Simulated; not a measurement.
# WCu2S4, a composed functional +U: a self-consistent calculation at fixed positions

Program: an electronic-structure code (development build), plane waves with its own PAW datasets. The cell matches entry 7117863 of the Crystallography Open Database, at 1.036 times its volume per atom.

## Input

Lengths are in Å, energies in eV and positions fractional. Keys for the starting density, mixing and convergence are left out.

```yaml
crystal:
  lattice:
    - [-2.75399891, 2.75399891, 5.09327015]
    - [2.75399891, -2.75399891, 5.09327015]
    - [2.75399891, 2.75399891, -5.09327015]
  atoms:
    - { symbol: W, position: [0.0, 0.0, 0.0] }
    - { symbol: Cu, position: [0.0, 0.5, 0.5] }
    - { symbol: Cu, position: [0.5, 0.0, 0.5] }
    - { symbol: S, position: [0.357, 0.357, 0.4762] }
    - { symbol: S, position: [0.643, 0.1192, 0.0] }
    - { symbol: S, position: [0.8808, 0.8808, 0.5238] }
    - { symbol: S, position: [0.1192, 0.643, 0.0] }
kpoints:
  mp_grid: { grid: [4, 4, 5], shift: [0.5, 0.5, 0.5] }
magnetization:
  spin_polarized: false
scf:
  occupations: { method: fermi_dirac, width: 0.1413 }
  lower_state_search: "off"
hamiltonian:
  pseudopotentials: { kind: paw }
  xc: { exchange: pbe, correlation: lda }
  hubbard:
    projectors: all-electron-ortho-atomic
    sites:
      - { species: Cu, l: d, u_eff: 6.2 }
      - { species: W, l: d, u_eff: 2.27 }
basis:
  ecutwfc: 420
```

## Result

- Free energy: -27459.6584 eV per cell, -3922.8083 eV per atom (its zero depends on the PAW datasets)
- Energy extrapolated to zero smearing: -27459.6572 eV per cell
- Valence electrons: 76
- k-points at the start of the run: 26
- Spin: not polarised

Electrons near each atom are the smooth valence density's integral over a sphere (radii in Å: W 1.40, Cu 1.40, S 1.32). The spheres may overlap, only waves up to 11 Å⁻¹ are summed, and the values aren't ionic charges.

| Atom | Electrons |
|---|---|
| W 1 | 12.86 |
| Cu 2 | 18.96 |
| Cu 3 | 18.96 |
| S 4 | 5.54 |
| S 5 | 5.54 |
| S 6 | 5.54 |
| S 7 | 5.54 |

Eigenvalues of the Hubbard occupation matrices (for one spin):

- W 1 5d: 0.44 0.44 0.50 0.50 0.51
- Cu 2 3d: 0.97 0.97 0.99 0.99 0.99
- Cu 3 3d: 0.97 0.97 0.99 0.99 0.99

Long-wave Fourier components of the smooth valence density, as its integral over the cell times exp(-iG·r), in electrons:

| h k l | d, Å | Re | Im |
|---|---|---|---|
| 1 1 -1 | 5.093 | 46.4 | 0.00 |
| 0 1 0 | 4.845 | 11.5 | 0.00 |
| 0 1 -1 | 4.845 | 11.5 | 0.00 |
| 1 0 0 | 4.845 | 11.5 | 0.00 |
| 1 0 -1 | 4.845 | 11.5 | 0.00 |
| 0 0 1 | 3.895 | -22.8 | 0.00 |
| 1 -1 0 | 3.895 | -22.8 | 0.00 |
| 2 0 -1 | 3.094 | -22.1 | -11.0 |
| 0 2 -1 | 3.094 | -22.1 | -11.0 |
| 1 1 0 | 3.094 | -22.1 | 11.0 |
| 1 1 -2 | 3.094 | -22.1 | 11.0 |
| 2 1 -2 | 2.890 | 6.45 | 0.00 |
| 1 2 -2 | 2.890 | 6.45 | 0.00 |
| 1 2 -1 | 2.890 | 6.45 | 0.00 |

This state isn't known to be the ground state.
